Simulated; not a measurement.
# V3O8Ti2, a composed functional: a self-consistent calculation at fixed positions

Program: an electronic-structure code (development build), plane waves with its own PAW datasets. The cell is a known structure type with other elements put in, at an estimated volume. It was generated, and needn't be a real material.

## Input

Lengths are in Å, energies in eV and positions fractional. Keys for the starting density, mixing and convergence are left out.

```yaml
crystal:
  lattice:
    - [0.0, 5.57924309, 0.0]
    - [5.19019455, -2.78962104, 0.0]
    - [1.58227458, 0.0, -4.46571868]
  atoms:
    - { symbol: V, position: [0.261, 0.0, 0.0] }
    - { symbol: V, position: [0.739, 0.0, 0.0] }
    - { symbol: O, position: [0.082, 0.164, 0.101] }
    - { symbol: O, position: [0.918, 0.836, 0.899] }
    - { symbol: V, position: [0.0, 0.0, 0.5] }
    - { symbol: O, position: [0.324, 0.182, 0.61] }
    - { symbol: O, position: [0.142, 0.818, 0.39] }
    - { symbol: O, position: [0.676, 0.818, 0.39] }
    - { symbol: O, position: [0.858, 0.182, 0.61] }
    - { symbol: Ti, position: [0.7202, 0.4404, 0.343] }
    - { symbol: Ti, position: [0.2798, 0.5596, 0.657] }
    - { symbol: O, position: [0.601, 0.202, 0.066] }
    - { symbol: O, position: [0.399, 0.798, 0.934] }
kpoints:
  mp_grid: { grid: [4, 4, 4], shift: [0.0, 0.5, 0.0] }
magnetization:
  spin_polarized: false
scf:
  occupations: { method: fermi_dirac, width: 0.0134 }
  lower_state_search: "off"
hamiltonian:
  pseudopotentials: { kind: paw }
  xc: { exchange: pbe, correlation: lda }
basis:
  ecutwfc: 420
```

## Result

- Free energy: -18460.9580 eV per cell, -1420.0737 eV per atom (its zero depends on the PAW datasets)
- Energy extrapolated to zero smearing: -18460.9544 eV per cell
- Valence electrons: 111
- k-points at the start of the run: 22
- Spin: not polarised

Electrons near each atom are the smooth valence density's integral over a sphere (radii in Å: V 1.40, O 0.95, Ti 1.40). The spheres may overlap, only waves up to 11 Å⁻¹ are summed, and the values aren't ionic charges.

| Atom | Electrons |
|---|---|
| V 1 | 15.21 |
| V 2 | 15.21 |
| O 3 | 6.00 |
| O 4 | 6.00 |
| V 5 | 15.34 |
| O 6 | 5.93 |
| O 7 | 5.93 |
| O 8 | 5.93 |
| O 9 | 5.93 |
| Ti 10 | 10.85 |
| Ti 11 | 10.85 |
| O 12 | 5.90 |
| O 13 | 5.90 |

Long-wave Fourier components of the smooth valence density, as its integral over the cell times exp(-iG·r), in electrons:

| h k l | d, Å | Re | Im |
|---|---|---|---|
| 0 1 0 | 4.892 | 32.0 | 0.00 |
| 1 0 0 | 4.847 | 8.16 | 0.00 |
| 1 -1 0 | 4.847 | 8.16 | 0.00 |
| 0 0 1 | 4.466 | 2.03 | 0.00 |
| 0 1 1 | 4.037 | 16.7 | 0.00 |
| 1 0 1 | 3.594 | 3.08 | 0.00 |
| 1 -1 -1 | 3.594 | 3.08 | 0.00 |
| 1 0 -1 | 3.043 | -21.8 | 0.00 |
| 1 -1 1 | 3.043 | -21.8 | 0.00 |
| 0 1 -1 | 2.857 | 17.6 | 0.00 |
| 1 1 0 | 2.816 | 17.0 | 0.00 |
| 1 -2 0 | 2.816 | 17.0 | 0.00 |
| 2 -1 0 | 2.790 | 6.49 | 0.00 |
| 1 -2 -1 | 2.769 | -20.3 | 0.00 |

This state isn't known to be the ground state.
